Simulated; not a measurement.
# Ca2NCO6, PBE: a self-consistent calculation at fixed positions

Program: an electronic-structure code (development build), plane waves with its own PAW datasets. The cell is a crystal's, with a point defect. It was generated, and needn't be a real material.

## Input

Lengths are in Å, energies in eV and positions fractional. Keys for the starting density, mixing and convergence are left out.

```yaml
crystal:
  lattice:
    - [2.495885, 4.351242, 0.005818]
    - [-2.520782, 4.365617, -0.018117]
    - [0.035588, -2.913716, 5.709309]
  atoms:
    - { symbol: Ca, position: [0.007104, 0.978841, 0.982362] }
    - { symbol: Ca, position: [0.524805, 0.508418, 0.502785] }
    - { symbol: "N", position: [0.249551, 0.254308, 0.740732] }
    - { symbol: C, position: [0.755117, 0.74798, 0.264967] }
    - { symbol: O, position: [0.541996, 0.989222, 0.747749] }
    - { symbol: O, position: [0.247346, 0.485667, 0.76001] }
    - { symbol: O, position: [0.964469, 0.255442, 0.715949] }
    - { symbol: O, position: [0.484808, 0.025422, 0.264232] }
    - { symbol: O, position: [0.732448, 0.515176, 0.23867] }
    - { symbol: O, position: [0.014541, 0.744507, 0.257452] }
kpoints:
  mp_grid: { grid: [4, 4, 3], shift: [0.5, 0.5, 0.0] }
magnetization:
  spin_polarized: false
scf:
  occupations: { method: fermi_dirac }
  lower_state_search: "off"
hamiltonian:
  pseudopotentials: { kind: paw }
  xc: pbe
basis:
  ecutwfc: 420
```

## Result

- Free energy: -7673.4627 eV per cell, -767.3463 eV per atom (its zero depends on the PAW datasets)
- Energy extrapolated to zero smearing: -7673.4002 eV per cell
- Valence electrons: 65
- k-points at the start of the run: 24
- Spin: not polarised

Electrons near each atom are the smooth valence density's integral over a sphere (radii in Å: Ca 1.40, N 1.02, C 1.06, O 0.95). The spheres may overlap, only waves up to 11 Å⁻¹ are summed, and the values aren't ionic charges.

| Atom | Electrons |
|---|---|
| Ca 1 | 8.52 |
| Ca 2 | 8.63 |
| N 3 | 6.66 |
| C 4 | 6.08 |
| O 5 | 5.81 |
| O 6 | 6.40 |
| O 7 | 5.85 |
| O 8 | 5.86 |
| O 9 | 6.15 |
| O 10 | 5.93 |

Long-wave Fourier components of the smooth valence density, as its integral over the cell times exp(-iG·r), in electrons:

| h k l | d, Å | Re | Im |
|---|---|---|---|
| 0 0 1 | 5.705 | -1.91 | 1.77 |
| 1 1 -1 | 4.226 | 1.65 | 2.84 |
| 0 1 0 | 4.214 | -0.46 | -0.16 |
| 1 0 0 | 4.211 | -0.30 | 1.30 |
| 0 1 -1 | 3.899 | -3.58 | 0.79 |
| 1 1 0 | 3.879 | -2.04 | 0.70 |
| 1 0 -1 | 3.858 | -0.16 | -2.65 |
| 1 1 -2 | 3.058 | 28.1 | -2.37 |
| 1 0 1 | 3.057 | 21.6 | -0.29 |
| 0 1 1 | 3.039 | 23.9 | 1.79 |
| 0 0 2 | 2.853 | -19.5 | 0.25 |
| 0 1 -2 | 2.705 | 2.92 | -0.24 |
| 1 1 1 | 2.688 | -0.19 | 1.99 |
| 1 0 -2 | 2.678 | -0.57 | 0.86 |

This state isn't known to be the ground state.
